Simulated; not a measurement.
# FeO3Pb, r2SCAN: a self-consistent calculation at fixed positions

Program: an electronic-structure code (development build), plane waves with its own PAW datasets. The cell is a known structure type with other elements put in, at an estimated volume. It was generated, and needn't be a real material.

## Input

Lengths are in Å, energies in eV and positions fractional. Keys for the starting density, mixing and convergence are left out.

```yaml
crystal:
  lattice:
    - [3.95939383, 0.0, 0.0]
    - [0.0, 3.95939383, 0.0]
    - [0.0, 0.0, 3.95939383]
  atoms:
    - { symbol: Fe, position: [0.0, 0.0, 0.0], spin: 4.0 }
    - { symbol: O, position: [0.5, 0.0, 0.0] }
    - { symbol: O, position: [0.0, 0.5, 0.0] }
    - { symbol: O, position: [0.0, 0.0, 0.5] }
    - { symbol: Pb, position: [0.5, 0.5, 0.5] }
kpoints:
  mp_grid: { grid: [5, 5, 5], shift: [0.5, 0.5, 0.5] }
magnetization:
  spin_polarized: true
scf:
  occupations: { method: gaussian, width: 0.0779 }
hamiltonian:
  pseudopotentials: { kind: paw }
  xc: r2scan
basis:
  ecutwfc: 500
```

## Result

- Free energy: -18111.2190 eV per cell, -3622.2438 eV per atom (its zero depends on the PAW datasets)
- Energy extrapolated to zero smearing: -18111.2173 eV per cell
- Valence electrons: 48
- k-points at the start of the run: 10
- Spin: collinear
- Total spin moment of the cell: about 4.0 μB

Electrons near each atom are the smooth valence density's integral over a sphere (radii in Å: Fe 1.40, O 0.95, Pb 1.40). The spheres may overlap, only waves up to 11 Å⁻¹ are summed, and the values aren't ionic charges. The spin moments are the program's own, from other spheres that don't overlap.

| Atom | Electrons | Spin moment, μB |
|---|---|---|
| Fe 1 | 16.01 | 3.31 |
| O 2 | 5.64 | 0.13 |
| O 3 | 5.64 | 0.13 |
| O 4 | 5.64 | 0.13 |
| Pb 5 | 11.74 | 0.02 |

Long-wave Fourier components of the smooth valence density, as its integral over the cell times exp(-iG·r), in electrons:

| h k l | d, Å | Re | Im |
|---|---|---|---|
| 0 0 1 | 3.959 | 8.41 | 0.00 |
| 0 1 0 | 3.959 | 8.41 | 0.00 |
| 1 0 0 | 3.959 | 8.41 | 0.00 |
| 0 1 1 | 2.800 | 13.3 | 0.00 |
| 0 1 -1 | 2.800 | 13.3 | 0.00 |
| 1 0 1 | 2.800 | 13.3 | 0.00 |
| 1 0 -1 | 2.800 | 13.3 | 0.00 |
| 1 1 0 | 2.800 | 13.3 | 0.00 |
| 1 -1 0 | 2.800 | 13.3 | 0.00 |
| 1 1 1 | 2.286 | -6.71 | 0.00 |
| 1 1 -1 | 2.286 | -6.71 | 0.00 |
| 1 -1 1 | 2.286 | -6.71 | 0.00 |
| 1 -1 -1 | 2.286 | -6.71 | 0.00 |
| 0 0 2 | 1.980 | 21.4 | 0.00 |

This state isn't known to be the ground state.
